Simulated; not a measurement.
# O6Bi2Ag2, r2SCAN: a self-consistent calculation at fixed positions

Program: an electronic-structure code (development build), plane waves with its own PAW datasets. The cell matches entry 1509237 of the Crystallography Open Database, at 1.049 times its volume per atom.

## Input

Lengths are in Å, energies in eV and positions fractional. Keys for the starting density, mixing and convergence are left out.

```yaml
crystal:
  lattice:
    - [5.731436, 0.0, 0.0]
    - [-2.865718, 4.96357, 0.0]
    - [0.0, -3.309043, 5.458804]
  atoms:
    - { symbol: O, position: [0.5375, 0.479, 0.7815] }
    - { symbol: O, position: [0.3025, 0.84, 0.7815] }
    - { symbol: O, position: [0.9415, 0.244, 0.7815] }
    - { symbol: O, position: [0.4625, 0.521, 0.2185] }
    - { symbol: O, position: [0.6975, 0.16, 0.2185] }
    - { symbol: O, position: [0.0585, 0.756, 0.2185] }
    - { symbol: Bi, position: [0.3404, 0.6808, 0.0212] }
    - { symbol: Bi, position: [0.6596, 0.3192, 0.9788] }
    - { symbol: Ag, position: [0.1312, 0.2624, 0.3936] }
    - { symbol: Ag, position: [0.8688, 0.7376, 0.6064] }
kpoints:
  mp_grid: { grid: [4, 4, 4], shift: [0.0, 0.0, 0.5] }
magnetization:
  spin_polarized: false
scf:
  occupations: { method: gaussian, width: 0.0342 }
  lower_state_search: "off"
hamiltonian:
  pseudopotentials: { kind: paw }
  xc: r2scan
basis:
  ecutwfc: 500
```

## Result

- Free energy: -43432.4074 eV per cell, -4343.2407 eV per atom (its zero depends on the PAW datasets)
- Energy extrapolated to zero smearing: -43432.4061 eV per cell
- Valence electrons: 104
- k-points at the start of the run: 12
- Spin: not polarised

Electrons near each atom are the smooth valence density's integral over a sphere (radii in Å: O 0.95, Bi 1.40, Ag 1.40). The spheres may overlap, only waves up to 11 Å⁻¹ are summed, and the values aren't ionic charges.

| Atom | Electrons |
|---|---|
| O 1 | 5.63 |
| O 2 | 5.63 |
| O 3 | 5.63 |
| O 4 | 5.63 |
| O 5 | 5.63 |
| O 6 | 5.63 |
| Bi 7 | 12.96 |
| Bi 8 | 12.96 |
| Ag 9 | 17.80 |
| Ag 10 | 17.80 |

Long-wave Fourier components of the smooth valence density, as its integral over the cell times exp(-iG·r), in electrons:

| h k l | d, Å | Re | Im |
|---|---|---|---|
| 0 0 1 | 5.459 | 3.82 | 0.00 |
| 1 0 0 | 4.750 | 5.85 | 0.00 |
| 1 -1 0 | 4.750 | 5.85 | 0.00 |
| 0 1 -1 | 4.750 | 5.85 | 0.00 |
| 0 1 0 | 4.245 | -15.4 | 0.00 |
| 1 0 -1 | 4.245 | -15.4 | 0.00 |
| 1 -1 1 | 4.245 | -15.4 | 0.00 |
| 1 0 1 | 3.158 | -33.9 | 0.00 |
| 1 -1 -1 | 3.158 | -33.9 | 0.00 |
| 0 1 -2 | 3.158 | -33.9 | 0.00 |
| 1 1 -1 | 2.866 | 27.4 | 0.00 |
| 1 -2 1 | 2.866 | 27.4 | 0.00 |
| 2 -1 0 | 2.866 | 27.4 | 0.00 |
| 0 1 1 | 2.734 | -15.7 | 0.00 |

This state isn't known to be the ground state.
